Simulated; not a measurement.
# Be2Si, r2SCAN: a self-consistent calculation at fixed positions

Program: an electronic-structure code (development build), plane waves with its own PAW datasets. The cell is a known structure type with other elements put in, then strained and with its atoms displaced. It was generated, and needn't be a real material.

## Input

Lengths are in Å, energies in eV and positions fractional. Keys for the starting density, mixing and convergence are left out.

```yaml
crystal:
  lattice:
    - [0.084518, 2.643512, 2.573362]
    - [2.590641, 0.082805, 2.575074]
    - [2.683894, 2.738478, -0.010448]
  atoms:
    - { symbol: Be, position: [0.263109, 0.273038, 0.234556] }
    - { symbol: Be, position: [0.75908, 0.729151, 0.74848] }
    - { symbol: Si, position: [0.029929, 0.990511, 0.963877] }
kpoints:
  mp_grid: { grid: [6, 6, 6], shift: [0.5, 0.0, 0.0] }
magnetization:
  spin_polarized: false
scf:
  occupations: { method: fermi_dirac }
  lower_state_search: "off"
hamiltonian:
  pseudopotentials: { kind: paw }
  xc: r2scan
basis:
  ecutwfc: 500
```

## Result

- Free energy: -824.8078 eV per cell, -274.9359 eV per atom (its zero depends on the PAW datasets)
- Energy extrapolated to zero smearing: -824.8017 eV per cell
- Valence electrons: 8
- k-points at the start of the run: 108
- Spin: not polarised

Electrons near each atom are the smooth valence density's integral over a sphere (radii in Å: Be 1.31, Si 1.40). The spheres may overlap, only waves up to 11 Å⁻¹ are summed, and the values aren't ionic charges.

| Atom | Electrons |
|---|---|
| Be 1 | 2.15 |
| Be 2 | 2.15 |
| Si 3 | 3.88 |

Long-wave Fourier components of the smooth valence density, as its integral over the cell times exp(-iG·r), in electrons:

| h k l | d, Å | Re | Im |
|---|---|---|---|
| 0 0 1 | 3.085 | 1.27 | 0.30 |
| 1 1 1 | 3.069 | 1.37 | 0.13 |
| 0 1 0 | 2.944 | 0.87 | 0.08 |
| 1 0 0 | 2.941 | 1.00 | -0.21 |
| 1 0 1 | 2.645 | -0.01 | 0.05 |
| 0 1 1 | 2.591 | -0.04 | 0.21 |
| 1 1 0 | 2.579 | 0.00 | -0.05 |
| 1 1 2 | 1.917 | 0.02 | -0.02 |
| 0 1 -1 | 1.851 | -0.19 | 0.04 |
| 2 1 1 | 1.843 | -0.15 | 0.01 |
| 1 0 -1 | 1.831 | -0.17 | 0.07 |
| 1 2 1 | 1.825 | -0.21 | -0.03 |
| 1 -1 0 | 1.791 | -0.28 | 0.06 |
| 1 0 2 | 1.621 | -0.24 | -0.08 |

This state isn't known to be the ground state.
